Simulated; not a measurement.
# Os2CuP2O8, revPBE: a self-consistent calculation at fixed positions

Program: an electronic-structure code (development build), plane waves with its own PAW datasets. The cell is a known structure type with other elements put in, at an estimated volume. It was generated, and needn't be a real material.

## Input

Lengths are in Å, energies in eV and positions fractional. Keys for the starting density, mixing and convergence are left out.

```yaml
crystal:
  lattice:
    - [5.06054758, 0.0, 0.0]
    - [0.46813521, 6.69459677, 0.0]
    - [-2.01648416, -1.75196318, 4.54205465]
  atoms:
    - { symbol: Os, position: [0.2332, 0.1855, 0.742] }
    - { symbol: Os, position: [0.7668, 0.8145, 0.258] }
    - { symbol: Cu, position: [0.5, 0.5, 0.5] }
    - { symbol: P, position: [0.8607, 0.2785, 0.136] }
    - { symbol: P, position: [0.1393, 0.7215, 0.864] }
    - { symbol: O, position: [0.18, 0.342, 0.123] }
    - { symbol: O, position: [0.82, 0.658, 0.877] }
    - { symbol: O, position: [0.892, 0.116, 0.339] }
    - { symbol: O, position: [0.108, 0.884, 0.661] }
    - { symbol: O, position: [0.65, 0.163, 0.755] }
    - { symbol: O, position: [0.35, 0.837, 0.245] }
    - { symbol: O, position: [0.748, 0.527, 0.283] }
    - { symbol: O, position: [0.252, 0.473, 0.717] }
kpoints:
  mp_grid: { grid: [4, 3, 4], shift: [0.0, 0.0, 0.5] }
magnetization:
  spin_polarized: false
scf:
  occupations: { method: fermi_dirac }
  lower_state_search: "off"
hamiltonian:
  pseudopotentials: { kind: paw }
  xc: revpbe
basis:
  ecutwfc: 420
```

## Result

- Free energy: -35469.4680 eV per cell, -2728.4206 eV per atom (its zero depends on the PAW datasets)
- Energy extrapolated to zero smearing: -35469.3135 eV per cell
- Valence electrons: 109
- k-points at the start of the run: 24
- Spin: not polarised

Electrons near each atom are the smooth valence density's integral over a sphere (radii in Å: Os 1.40, Cu 1.40, P 1.39, O 0.95). The spheres may overlap, only waves up to 11 Å⁻¹ are summed, and the values aren't ionic charges.

| Atom | Electrons |
|---|---|
| Os 1 | 15.04 |
| Os 2 | 15.04 |
| Cu 3 | 18.70 |
| P 4 | 6.44 |
| P 5 | 6.44 |
| O 6 | 5.75 |
| O 7 | 5.75 |
| O 8 | 5.77 |
| O 9 | 5.77 |
| O 10 | 5.63 |
| O 11 | 5.63 |
| O 12 | 5.79 |
| O 13 | 5.79 |

Long-wave Fourier components of the smooth valence density, as its integral over the cell times exp(-iG·r), in electrons:

| h k l | d, Å | Re | Im |
|---|---|---|---|
| 0 1 0 | 6.246 | -11.2 | 0.00 |
| 1 0 0 | 4.661 | -4.15 | 0.00 |
| 0 0 1 | 4.542 | -13.8 | 0.00 |
| 0 1 -1 | 4.530 | -7.12 | 0.00 |
| 1 0 -1 | 4.144 | -9.56 | 0.00 |
| 1 1 -1 | 3.958 | -14.6 | 0.00 |
| 1 -1 0 | 3.884 | 31.6 | 0.00 |
| 1 1 0 | 3.603 | 2.21 | 0.00 |
| 0 1 1 | 3.171 | 22.8 | 0.00 |
| 0 2 -1 | 3.158 | -39.1 | 0.00 |
| 0 2 0 | 3.123 | 0.58 | 0.00 |
| 1 -1 -1 | 3.103 | -27.1 | 0.00 |
| 1 2 -1 | 2.878 | 19.3 | 0.00 |
| 1 -1 1 | 2.821 | -4.00 | 0.00 |

This state isn't known to be the ground state.
